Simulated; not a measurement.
# PbVO3, LC-ωPBE: a self-consistent calculation at fixed positions

Program: an electronic-structure code (development build), plane waves with its own PAW datasets. The cell matches entry 4004043 of the Crystallography Open Database, at 0.986 times its volume per atom.

## Input

Lengths are in Å, energies in eV and positions fractional. Keys for the starting density, mixing and convergence are left out.

```yaml
crystal:
  lattice:
    - [3.78873498, 0.0, 0.0]
    - [0.0, 3.78873498, 0.0]
    - [0.0, 0.0, 4.67539137]
  atoms:
    - { symbol: Pb, position: [0.0, 0.0, 0.0] }
    - { symbol: V, position: [0.5, 0.5, 0.5674], spin: 2.0 }
    - { symbol: O, position: [0.5, 0.5, 0.2102] }
    - { symbol: O, position: [0.5, 0.0, 0.6915] }
    - { symbol: O, position: [0.0, 0.5, 0.6915] }
kpoints:
  mp_grid: { grid: [3, 3, 2], shift: [0, 0, 0] }
magnetization:
  spin_polarized: true
scf:
  occupations: { method: methfessel_paxton, width: 0.0746 }
hamiltonian:
  pseudopotentials: { kind: paw }
  xc: lc_wpbe
basis:
  ecutwfc: 420
```

## Result

The hybrid ran on the mesh above. Its free energy and density were then corrected to a 5×5×4 mesh, by adding the change that a PBE run showed between the two meshes.

- Free energy: -16514.8148 eV per cell, -3302.9630 eV per atom (its zero depends on the PAW datasets)
- Valence electrons: 45
- k-points at the start of the run: 6
- Spin: collinear
- Total spin moment of the cell: about 1.0 μB

Electrons near each atom are the smooth valence density's integral over a sphere (radii in Å: Pb 1.40, V 1.40, O 0.95). The spheres may overlap, only waves up to 11 Å⁻¹ are summed, and the values aren't ionic charges. The spin moments are the program's own, from other spheres that don't overlap.

| Atom | Electrons | Spin moment, μB |
|---|---|---|
| Pb 1 | 11.89 | 0.00 |
| V 2 | 13.33 | 0.73 |
| O 3 | 5.72 | -0.07 |
| O 4 | 5.76 | 0.01 |
| O 5 | 5.76 | 0.01 |

Long-wave Fourier components of the smooth valence density, as its integral over the cell times exp(-iG·r), in electrons:

| h k l | d, Å | Re | Im |
|---|---|---|---|
| 0 0 1 | 4.675 | -1.67 | 9.04 |
| 0 1 0 | 3.789 | -5.22 | 0.00 |
| 1 0 0 | 3.789 | -5.22 | 0.00 |
| 0 1 1 | 2.944 | 13.6 | 0.98 |
| 0 1 -1 | 2.944 | 13.6 | -0.98 |
| 1 0 1 | 2.944 | 13.6 | 0.98 |
| 1 0 -1 | 2.944 | 13.6 | -0.98 |
| 1 1 0 | 2.679 | 9.81 | 0.00 |
| 1 -1 0 | 2.679 | 9.81 | 0.00 |
| 0 0 2 | 2.338 | 1.24 | -11.8 |
| 1 1 1 | 2.325 | 2.98 | -7.77 |
| 1 1 -1 | 2.325 | 2.98 | 7.77 |
| 1 -1 1 | 2.325 | 2.98 | -7.77 |
| 1 -1 -1 | 2.325 | 2.98 | 7.77 |

This state isn't known to be the ground state. A hybrid can settle in a wrong state on a partly filled d or f shell, so these values are doubtful.
